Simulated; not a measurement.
# LaBAl2Ru2, r2SCAN: a self-consistent calculation at fixed positions

Program: an electronic-structure code (development build), plane waves with its own PAW datasets. The cell matches entry 4315144 of the Crystallography Open Database, at 0.998 times its volume per atom.

## Input

Lengths are in Å, energies in eV and positions fractional. Keys for the starting density, mixing and convergence are left out.

```yaml
crystal:
  lattice:
    - [4.207938, 0.0, 0.0]
    - [0.0, 4.207938, 0.0]
    - [0.0, 0.0, 5.657855]
  atoms:
    - { symbol: La, position: [0.0, 0.0, 0.5] }
    - { symbol: B, position: [0.0, 0.0, 0.0] }
    - { symbol: Al, position: [0.5, 0.5, 0.2537] }
    - { symbol: Al, position: [0.5, 0.5, 0.7463] }
    - { symbol: Ru, position: [0.0, 0.5, 0.0] }
    - { symbol: Ru, position: [0.5, 0.0, 0.0] }
kpoints:
  mp_grid: { grid: [4, 4, 3], shift: [0.5, 0.5, 0.5] }
magnetization:
  spin_polarized: false
scf:
  occupations: { method: fermi_dirac, width: 0.0485 }
  lower_state_search: "off"
hamiltonian:
  pseudopotentials: { kind: paw }
  xc: r2scan
basis:
  ecutwfc: 500
```

## Result

- Free energy: -19287.5759 eV per cell, -3214.5960 eV per atom (its zero depends on the PAW datasets)
- Energy extrapolated to zero smearing: -19287.5651 eV per cell
- Valence electrons: 52
- k-points at the start of the run: 6
- Spin: not polarised

Electrons near each atom are the smooth valence density's integral over a sphere (radii in Å: La 1.40, B 1.15, Al 1.40, Ru 1.40). The spheres may overlap, only waves up to 11 Å⁻¹ are summed, and the values aren't ionic charges.

| Atom | Electrons |
|---|---|
| La 1 | 8.21 |
| B 2 | 3.13 |
| Al 3 | 2.40 |
| Al 4 | 2.40 |
| Ru 5 | 15.49 |
| Ru 6 | 15.49 |

Long-wave Fourier components of the smooth valence density, as its integral over the cell times exp(-iG·r), in electrons:

| h k l | d, Å | Re | Im |
|---|---|---|---|
| 0 0 1 | 5.658 | 22.0 | 0.00 |
| 0 1 0 | 4.208 | 5.62 | 0.00 |
| 1 0 0 | 4.208 | 5.62 | 0.00 |
| 0 1 1 | 3.377 | -3.15 | 0.00 |
| 0 1 -1 | 3.377 | -3.15 | 0.00 |
| 1 0 1 | 3.377 | -3.15 | 0.00 |
| 1 0 -1 | 3.377 | -3.15 | 0.00 |
| 1 1 0 | 2.975 | -13.0 | 0.00 |
| 1 -1 0 | 2.975 | -13.0 | 0.00 |
| 0 0 2 | 2.829 | 22.1 | 0.00 |
| 1 1 1 | 2.634 | -18.9 | 0.00 |
| 1 1 -1 | 2.634 | -18.9 | 0.00 |
| 1 -1 1 | 2.634 | -18.9 | 0.00 |
| 1 -1 -1 | 2.634 | -18.9 | 0.00 |

This state isn't known to be the ground state.
